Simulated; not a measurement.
# Sb8Ta2, r2SCAN with spin-orbit coupling: a self-consistent calculation at fixed positions

Program: an electronic-structure code (development build), plane waves with its own PAW datasets. The cell is a known structure type with other elements put in, at an estimated volume. It was generated, and needn't be a real material.

## Input

Lengths are in Å, energies in eV and positions fractional. Keys for the starting density, mixing and convergence are left out.

```yaml
crystal:
  lattice:
    - [0.0, 6.960106, 0.0]
    - [4.846624, 0.0, 0.0]
    - [2.423312, 3.480053, -7.564827]
  atoms:
    - { symbol: Sb, position: [0.144, 0.894, 0.212] }
    - { symbol: Sb, position: [0.856, 0.106, 0.788] }
    - { symbol: Sb, position: [0.272, 0.3, 0.4] }
    - { symbol: Sb, position: [0.828, 0.3, 0.4] }
    - { symbol: Sb, position: [0.728, 0.7, 0.6] }
    - { symbol: Sb, position: [0.172, 0.7, 0.6] }
    - { symbol: Ta, position: [0.364, 0.114, 0.772] }
    - { symbol: Ta, position: [0.636, 0.886, 0.228] }
    - { symbol: Sb, position: [0.5, 0.5, 0.0] }
    - { symbol: Sb, position: [0.0, 0.5, 0.0] }
kpoints:
  mp_grid: { grid: [3, 4, 3], shift: [0.0, 0.0, 0.0] }
magnetization:
  noncollinear: true
  spin_orbit: true
scf:
  occupations: { method: fermi_dirac, width: 0.0449 }
hamiltonian:
  pseudopotentials: { kind: paw_fr }
  xc: r2scan
basis:
  ecutwfc: 500
```

## Result

- Free energy: -71737.4995 eV per cell, -7173.7499 eV per atom (its zero depends on the PAW datasets)
- Energy extrapolated to zero smearing: -71737.4600 eV per cell
- Valence electrons: 146
- k-points at the start of the run: 36 (the crystal's symmetry wasn't imposed)
- Spin: spinor wavefunctions, with every site's spin moment under 0.01 μB

Electrons near each atom are the smooth valence density's integral over a sphere (radii in Å: Sb 1.40, Ta 1.40). The spheres may overlap, only waves up to 11 Å⁻¹ are summed, and the values aren't ionic charges.

| Atom | Electrons |
|---|---|
| Sb 1 | 13.02 |
| Sb 2 | 13.02 |
| Sb 3 | 13.13 |
| Sb 4 | 13.13 |
| Sb 5 | 13.13 |
| Sb 6 | 13.13 |
| Ta 7 | 10.72 |
| Ta 8 | 10.72 |
| Sb 9 | 12.98 |
| Sb 10 | 12.98 |

Long-wave Fourier components of the smooth valence density, as its integral over the cell times exp(-iG·r), in electrons:

| h k l | d, Å | Re | Im |
|---|---|---|---|
| 0 0 1 | 7.565 | -7.18 | 0.00 |
| 1 0 0 | 6.323 | 10.4 | 0.00 |
| 1 0 1 | 6.323 | -10.4 | 0.00 |
| 0 1 0 | 4.616 | -5.14 | 0.00 |
| 0 1 1 | 4.616 | -5.14 | 0.00 |
| 1 0 2 | 4.084 | -0.91 | 0.00 |
| 1 0 -1 | 4.084 | 0.91 | 0.00 |
| 0 0 2 | 3.782 | -0.36 | 0.00 |
| 1 1 0 | 3.520 | 0.23 | 0.00 |
| 1 1 2 | 3.520 | -0.23 | 0.00 |
| 1 -1 1 | 3.520 | -0.23 | 0.00 |
| 1 -1 -1 | 3.520 | 0.23 | 0.00 |
| 0 1 2 | 3.494 | -4.16 | 0.00 |
| 0 1 -1 | 3.494 | -4.16 | 0.00 |

A later search on this cell and these settings reached a lower state, so the state above isn't the ground state.
